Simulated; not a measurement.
# IrAl, PBE0: a self-consistent calculation at fixed positions

Program: an electronic-structure code (development build), plane waves with its own PAW datasets. The cell is a known structure type with other elements put in, at an estimated volume. It was generated, and needn't be a real material.

## Input

Lengths are in Å, energies in eV and positions fractional. Keys for the starting density, mixing and convergence are left out.

```yaml
crystal:
  lattice:
    - [3.021876, 0.0, 0.0]
    - [0.0, 3.021876, 0.0]
    - [0.0, 0.0, 3.021876]
  atoms:
    - { symbol: Ir, position: [0.5, 0.5, 0.5] }
    - { symbol: Al, position: [0.0, 0.0, 0.0] }
kpoints:
  mp_grid: { grid: [4, 4, 4], shift: [0, 0, 0] }
magnetization:
  spin_polarized: false
scf:
  occupations: { method: fermi_dirac, width: 0.0384 }
hamiltonian:
  pseudopotentials: { kind: paw }
  xc: pbe0
basis:
  ecutwfc: 420
```

## Result

The hybrid ran on the mesh above. Its free energy and density were then corrected to a 6×6×6 mesh, by adding the change that a PBE run showed between the two meshes.

- Free energy: -12474.4843 eV per cell, -6237.2422 eV per atom (its zero depends on the PAW datasets)
- Valence electrons: 20
- k-points at the start of the run: 10
- Spin: not polarised

Electrons near each atom are the smooth valence density's integral over a sphere (radii in Å: Ir 1.40, Al 1.40). The spheres may overlap, only waves up to 11 Å⁻¹ are summed, and the values aren't ionic charges.

| Atom | Electrons |
|---|---|
| Ir 1 | 16.16 |
| Al 2 | 2.63 |

Long-wave Fourier components of the smooth valence density, as its integral over the cell times exp(-iG·r), in electrons:

| h k l | d, Å | Re | Im |
|---|---|---|---|
| 0 0 1 | 3.022 | -9.49 | 0.00 |
| 0 1 0 | 3.022 | -9.49 | 0.00 |
| 1 0 0 | 3.022 | -9.49 | 0.00 |
| 0 1 1 | 2.137 | 6.22 | 0.00 |
| 0 1 -1 | 2.137 | 6.22 | 0.00 |
| 1 0 1 | 2.137 | 6.22 | 0.00 |
| 1 0 -1 | 2.137 | 6.22 | 0.00 |
| 1 1 0 | 2.137 | 6.22 | 0.00 |
| 1 -1 0 | 2.137 | 6.22 | 0.00 |
| 1 1 1 | 1.745 | -4.45 | 0.00 |
| 1 1 -1 | 1.745 | -4.45 | 0.00 |
| 1 -1 1 | 1.745 | -4.45 | 0.00 |
| 1 -1 -1 | 1.745 | -4.45 | 0.00 |
| 0 0 2 | 1.511 | 2.74 | 0.00 |

This state isn't known to be the ground state.
